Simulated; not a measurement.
# B2ErCo2, r2SCAN: a self-consistent calculation at fixed positions

Program: an electronic-structure code (development build), plane waves with its own PAW datasets. The cell is strained, with displaced atoms. It was generated, and needn't be a real material.

## Input

Lengths are in Å, energies in eV and positions fractional. Keys for the starting density, mixing and convergence are left out.

```yaml
crystal:
  lattice:
    - [-0.012175, 3.577386, -0.063007]
    - [3.631306, -0.012175, 0.099017]
    - [1.681626, 1.864016, -4.638325]
  atoms:
    - { symbol: B, position: [0.398986, 0.352396, 0.253664] }
    - { symbol: B, position: [0.612533, 0.614272, 0.749688] }
    - { symbol: Er, position: [0.96446, 0.008767, 0.014114], spin: 3.0 }
    - { symbol: Co, position: [0.754505, 0.234212, 0.485819], spin: 3.0 }
    - { symbol: Co, position: [0.264044, 0.764071, 0.507742], spin: 3.0 }
kpoints:
  mp_grid: { grid: [6, 5, 4], shift: [0.0, 0.0, 0.5] }
magnetization:
  spin_polarized: true
scf:
  occupations: { method: fermi_dirac, width: 0.0971 }
hamiltonian:
  pseudopotentials: { kind: paw }
  xc: r2scan
basis:
  ecutwfc: 500
```

## Result

- Free energy: -22677.4928 eV per cell, -4535.4986 eV per atom (its zero depends on the PAW datasets)
- Energy extrapolated to zero smearing: -22677.4551 eV per cell
- Valence electrons: 62
- k-points at the start of the run: 60
- Spin: collinear
- Total spin moment of the cell: about 3.1 μB

Electrons near each atom are the smooth valence density's integral over a sphere (radii in Å: B 1.15, Er 1.40, Co 1.39). The spheres may overlap, only waves up to 11 Å⁻¹ are summed, and the values aren't ionic charges. The spin moments are the program's own, from other spheres that don't overlap.

| Atom | Electrons | Spin moment, μB |
|---|---|---|
| B 1 | 2.85 | -0.01 |
| B 2 | 2.76 | -0.01 |
| Er 3 | 19.96 | 2.97 |
| Co 4 | 17.24 | 0.02 |
| Co 5 | 17.23 | 0.02 |

Long-wave Fourier components of the smooth valence density, as its integral over the cell times exp(-iG·r), in electrons:

| h k l | d, Å | Re | Im |
|---|---|---|---|
| 0 0 1 | 4.649 | -11.9 | -2.21 |
| 0 1 0 | 3.443 | 15.9 | -1.11 |
| 1 0 1 | 3.377 | 16.0 | 2.10 |
| 0 1 1 | 3.318 | 8.53 | -2.54 |
| 1 0 0 | 3.299 | 11.6 | 3.54 |
| 1 -1 0 | 2.553 | -8.67 | 4.67 |
| 1 1 1 | 2.540 | -7.82 | 1.87 |
| 0 1 -1 | 2.422 | 13.0 | 0.56 |
| 1 0 2 | 2.383 | 9.72 | 0.55 |
| 0 0 2 | 2.325 | 31.1 | -1.17 |
| 1 0 -1 | 2.303 | 11.2 | 3.60 |
| 1 -1 1 | 2.300 | 32.5 | 1.31 |
| 0 1 2 | 2.295 | 17.3 | -2.34 |
| 1 1 0 | 2.241 | 32.1 | 0.81 |

This state isn't known to be the ground state. An open f shell has many self-consistent states, and a run often ends in a higher one.
